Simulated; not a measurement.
# Bi2O4HoBr, r2SCAN: a self-consistent calculation at fixed positions

Program: an electronic-structure code (development build), plane waves with its own PAW datasets. The cell is strained, with displaced atoms. It was generated, and needn't be a real material.

## Input

Lengths are in Å, energies in eV and positions fractional. Keys for the starting density, mixing and convergence are left out.

```yaml
crystal:
  lattice:
    - [3.892155, -0.05637, -0.050555]
    - [-0.05637, 3.870682, -0.06776]
    - [-0.119567, -0.160258, 9.033692]
  atoms:
    - { symbol: Bi, position: [0.514233, 0.519254, 0.731161] }
    - { symbol: Bi, position: [0.500061, 0.501909, 0.2781] }
    - { symbol: O, position: [0.477164, 0.017193, 0.841487] }
    - { symbol: O, position: [0.000273, 0.494809, 0.846625] }
    - { symbol: O, position: [0.497652, 0.00093, 0.149535] }
    - { symbol: O, position: [0.992239, 0.520673, 0.15134] }
    - { symbol: Ho, position: [0.000342, 0.009877, 0.992584] }
    - { symbol: Br, position: [0.02438, 0.973295, 0.49807] }
kpoints:
  mp_grid: { grid: [5, 5, 2], shift: [0.0, 0.5, 0.0] }
magnetization:
  spin_polarized: true
scf:
  occupations: { method: fermi_dirac }
hamiltonian:
  pseudopotentials: { kind: paw }
  xc: r2scan
basis:
  ecutwfc: 500
```

## Result

- Free energy: -41227.8011 eV per cell, -5153.4751 eV per atom (its zero depends on the PAW datasets)
- Energy extrapolated to zero smearing: -41227.8011 eV per cell
- Valence electrons: 82
- k-points at the start of the run: 26
- Spin: collinear
- Total spin moment of the cell: about 4.0 μB

Electrons near each atom are the smooth valence density's integral over a sphere (radii in Å: Bi 1.40, O 0.95, Ho 1.40, Br 1.40). The spheres may overlap, only waves up to 11 Å⁻¹ are summed, and the values aren't ionic charges. The spin moments are the program's own, from other spheres that don't overlap.

| Atom | Electrons | Spin moment, μB |
|---|---|---|
| Bi 1 | 12.79 | 0.00 |
| Bi 2 | 12.68 | 0.00 |
| O 3 | 5.77 | 0.01 |
| O 4 | 5.77 | 0.01 |
| O 5 | 5.71 | 0.01 |
| O 6 | 5.71 | 0.01 |
| Ho 7 | 18.80 | 3.93 |
| Br 8 | 6.12 | 0.00 |

Long-wave Fourier components of the smooth valence density, as its integral over the cell times exp(-iG·r), in electrons:

| h k l | d, Å | Re | Im |
|---|---|---|---|
| 0 0 1 | 9.027 | 22.6 | 1.15 |
| 0 0 2 | 4.513 | -6.67 | 2.53 |
| 1 0 0 | 3.890 | 0.35 | -0.38 |
| 0 1 0 | 3.868 | 0.31 | 0.94 |
| 1 0 -1 | 3.608 | 14.2 | -0.35 |
| 0 1 -1 | 3.602 | 13.8 | -2.47 |
| 1 0 1 | 3.538 | 14.0 | 0.68 |
| 0 1 1 | 3.510 | 14.0 | -1.03 |
| 0 0 3 | 3.009 | -0.39 | 0.24 |
| 0 1 -2 | 2.990 | 29.5 | -1.51 |
| 1 0 -2 | 2.987 | 30.3 | -1.56 |
| 1 0 2 | 2.908 | 31.3 | -0.23 |
| 0 1 2 | 2.886 | 31.1 | -1.01 |
| 1 -1 0 | 2.784 | 12.4 | -1.51 |

This state isn't known to be the ground state. An open f shell has many self-consistent states, and a run often ends in a higher one.
